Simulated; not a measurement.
# CdNa4As2, a composed functional: a self-consistent calculation at fixed positions

Program: an electronic-structure code (development build), plane waves with its own PAW datasets. The cell is a known structure type with other elements put in, then strained and with its atoms displaced. It was generated, and needn't be a real material.

## Input

Lengths are in Å, energies in eV and positions fractional. Keys for the starting density, mixing and convergence are left out.

```yaml
crystal:
  lattice:
    - [2.859977, 4.98082, 0.035154]
    - [-2.916839, 5.013649, 0.028602]
    - [-2.887511, 1.740437, 9.260457]
  atoms:
    - { symbol: Cd, position: [0.992151, 0.989815, 0.020413] }
    - { symbol: Na, position: [0.433149, 0.148773, 0.220948] }
    - { symbol: Na, position: [0.555308, 0.806393, 0.815799] }
    - { symbol: As, position: [0.067807, 0.848961, 0.253226] }
    - { symbol: As, position: [0.884772, 0.211198, 0.742673] }
    - { symbol: Na, position: [0.225352, 0.575285, 0.631981] }
    - { symbol: Na, position: [0.825558, 0.38534, 0.353112] }
kpoints:
  mp_grid: { grid: [4, 4, 2], shift: [0.0, 0.5, 0.5] }
magnetization:
  spin_polarized: false
scf:
  occupations: { method: methfessel_paxton, width: 0.0227 }
  lower_state_search: "off"
hamiltonian:
  pseudopotentials: { kind: paw }
  xc: { exchange: r2scan, correlation: pbe }
basis:
  ecutwfc: 500
```

## Result

- Free energy: -23951.9890 eV per cell, -3421.7127 eV per atom (its zero depends on the PAW datasets)
- Energy extrapolated to zero smearing: -23951.9890 eV per cell
- Valence electrons: 86
- k-points at the start of the run: 16
- Spin: not polarised

Electrons near each atom are the smooth valence density's integral over a sphere (radii in Å: Cd 1.40, Na 1.40, As 1.40). The spheres may overlap, only waves up to 11 Å⁻¹ are summed, and the values aren't ionic charges.

| Atom | Electrons |
|---|---|
| Cd 1 | 19.00 |
| Na 2 | 8.14 |
| Na 3 | 8.12 |
| As 4 | 14.28 |
| As 5 | 13.90 |
| Na 6 | 8.11 |
| Na 7 | 8.11 |

Long-wave Fourier components of the smooth valence density, as its integral over the cell times exp(-iG·r), in electrons:

| h k l | d, Å | Re | Im |
|---|---|---|---|
| 0 0 1 | 9.252 | 12.0 | -3.42 |
| 0 1 1 | 4.949 | 30.5 | -5.22 |
| 1 1 0 | 4.907 | 31.3 | -1.17 |
| 1 0 0 | 4.906 | 28.9 | 2.79 |
| 1 1 1 | 4.720 | 21.5 | -0.44 |
| 0 1 0 | 4.719 | 21.8 | -1.48 |
| 1 0 -1 | 4.672 | 16.9 | 7.84 |
| 0 0 2 | 4.626 | -24.5 | -2.24 |
| 0 1 2 | 4.079 | 1.20 | 2.19 |
| 1 0 1 | 4.060 | 0.74 | -3.66 |
| 1 1 -1 | 4.031 | -1.70 | 0.30 |
| 1 1 2 | 3.738 | 21.8 | -1.92 |
| 0 1 -1 | 3.718 | 21.4 | 11.8 |
| 1 0 -2 | 3.690 | 20.1 | 2.62 |

This state isn't known to be the ground state.
